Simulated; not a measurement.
# PbCl3Rb, PBE: a self-consistent calculation at fixed positions

Program: an electronic-structure code (development build), plane waves with its own PAW datasets. The cell is a known structure type with other elements put in, then strained and with its atoms displaced. It was generated, and needn't be a real material.

## Input

Lengths are in Å, energies in eV and positions fractional. Keys for the starting density, mixing and convergence are left out.

```yaml
crystal:
  lattice:
    - [5.194524, -0.01076, 0.022639]
    - [-0.01076, 5.372158, -0.084269]
    - [0.022639, -0.084269, 5.132532]
  atoms:
    - { symbol: Pb, position: [0.999523, 0.002267, 0.007357] }
    - { symbol: Cl, position: [0.448125, 0.001582, 0.997642] }
    - { symbol: Cl, position: [0.003703, 0.512007, 0.988687] }
    - { symbol: Cl, position: [0.064808, 0.965305, 0.500743] }
    - { symbol: Rb, position: [0.485317, 0.527655, 0.503089] }
kpoints:
  mp_grid: { grid: [4, 4, 4], shift: [0.0, 0.0, 0.5] }
magnetization:
  spin_polarized: false
scf:
  occupations: { method: fermi_dirac }
  lower_state_search: "off"
hamiltonian:
  pseudopotentials: { kind: paw }
  xc: pbe
basis:
  ecutwfc: 420
```

## Result

- Free energy: -18418.0720 eV per cell, -3683.6144 eV per atom (its zero depends on the PAW datasets)
- Energy extrapolated to zero smearing: -18418.0720 eV per cell
- Valence electrons: 44
- k-points at the start of the run: 32
- Spin: not polarised

Electrons near each atom are the smooth valence density's integral over a sphere (radii in Å: Pb 1.40, Cl 1.28, Rb 1.40). The spheres may overlap, only waves up to 11 Å⁻¹ are summed, and the values aren't ionic charges.

| Atom | Electrons |
|---|---|
| Pb 1 | 12.18 |
| Cl 2 | 6.37 |
| Cl 3 | 6.27 |
| Cl 4 | 6.32 |
| Rb 5 | 7.43 |

Long-wave Fourier components of the smooth valence density, as its integral over the cell times exp(-iG·r), in electrons:

| h k l | d, Å | Re | Im |
|---|---|---|---|
| 0 1 0 | 5.370 | 10.1 | 2.63 |
| 1 0 0 | 5.194 | 9.87 | -4.73 |
| 0 0 1 | 5.130 | 9.92 | 0.14 |
| 0 1 -1 | 3.771 | 9.86 | -1.00 |
| 1 -1 0 | 3.741 | 8.90 | -2.82 |
| 1 1 0 | 3.726 | 9.84 | -2.31 |
| 1 0 1 | 3.666 | 10.2 | 0.57 |
| 0 1 1 | 3.651 | 9.54 | -2.46 |
| 1 0 -1 | 3.634 | 10.0 | 1.04 |
| 1 -1 1 | 3.065 | -6.53 | -0.76 |
| 1 1 -1 | 3.038 | -7.20 | 0.76 |
| 1 1 1 | 2.992 | -7.00 | -0.35 |
| 1 -1 -1 | 2.982 | -6.26 | 0.36 |
| 0 2 0 | 2.685 | 18.6 | -0.69 |

This state isn't known to be the ground state.
